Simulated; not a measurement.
# Cr2O6K2, r2SCAN: a self-consistent calculation at fixed positions

Program: an electronic-structure code (development build), plane waves with its own PAW datasets. The cell is a known structure type with other elements put in, at an estimated volume. It was generated, and needn't be a real material.

## Input

Lengths are in Å, energies in eV and positions fractional. Keys for the starting density, mixing and convergence are left out.

```yaml
crystal:
  lattice:
    - [0.0, 3.70777882, 3.70777882]
    - [3.70777882, 0.0, 3.70777882]
    - [3.70777882, 3.70777882, 0.0]
  symmetry: { detect: false, time_reversal: true }
  atoms:
    - { symbol: Cr, position: [0.0, 0.0, 0.0], spin: 1.0 }
    - { symbol: Cr, position: [0.5, 0.5, 0.5], spin: -1.0 }
    - { symbol: O, position: [0.75, 0.25, 0.25] }
    - { symbol: O, position: [0.25, 0.75, 0.75] }
    - { symbol: O, position: [0.25, 0.75, 0.25] }
    - { symbol: O, position: [0.75, 0.25, 0.75] }
    - { symbol: O, position: [0.25, 0.25, 0.75] }
    - { symbol: O, position: [0.75, 0.75, 0.25] }
    - { symbol: K, position: [0.25, 0.25, 0.25] }
    - { symbol: K, position: [0.75, 0.75, 0.75] }
kpoints:
  mp_grid: { grid: [4, 4, 4], shift: [0.0, 0.0, 0.0] }
magnetization:
  spin_polarized: true
scf:
  occupations: { method: fermi_dirac }
hamiltonian:
  pseudopotentials: { kind: paw }
  xc: r2scan
basis:
  ecutwfc: 500
```

## Result

- Free energy: -13264.2439 eV per cell, -1326.4244 eV per atom (its zero depends on the PAW datasets)
- Energy extrapolated to zero smearing: -13264.1910 eV per cell
- Valence electrons: 82
- k-points at the start of the run: 36
- Spin: collinear
- Total spin moment of the cell: about -1.6 μB

Electrons near each atom are the smooth valence density's integral over a sphere (radii in Å: Cr 1.40, O 0.95, K 1.40). The spheres may overlap, only waves up to 11 Å⁻¹ are summed, and the values aren't ionic charges. The spin moments are the program's own, from other spheres that don't overlap.

| Atom | Electrons | Spin moment, μB |
|---|---|---|
| Cr 1 | 15.20 | -0.79 |
| Cr 2 | 15.20 | -0.79 |
| O 3 | 5.74 | 0.04 |
| O 4 | 5.74 | 0.04 |
| O 5 | 5.74 | 0.04 |
| O 6 | 5.74 | 0.04 |
| O 7 | 5.74 | 0.04 |
| O 8 | 5.74 | 0.04 |
| K 9 | 8.06 | 0.01 |
| K 10 | 8.06 | 0.01 |

Long-wave Fourier components of the smooth valence density, as its integral over the cell times exp(-iG·r), in electrons:

| h k l | d, Å | Re | Im |
|---|---|---|---|
| 0 1 1 | 3.708 | 18.5 | 0.00 |
| 1 0 1 | 3.708 | 18.5 | 0.00 |
| 1 1 0 | 3.708 | 18.5 | 0.00 |
| 0 1 -1 | 2.622 | 17.3 | 0.00 |
| 1 0 -1 | 2.622 | 17.3 | 0.00 |
| 1 1 2 | 2.622 | 17.3 | 0.00 |
| 1 2 1 | 2.622 | 17.3 | 0.00 |
| 1 -1 0 | 2.622 | 17.3 | 0.00 |
| 2 1 1 | 2.622 | 17.3 | 0.00 |
| 0 0 2 | 2.141 | -12.6 | 0.00 |
| 0 2 0 | 2.141 | -12.6 | 0.00 |
| 2 0 0 | 2.141 | -12.6 | 0.00 |
| 2 2 2 | 2.141 | -12.6 | 0.00 |
| 0 2 2 | 1.854 | 33.1 | 0.00 |

This state isn't known to be the ground state.
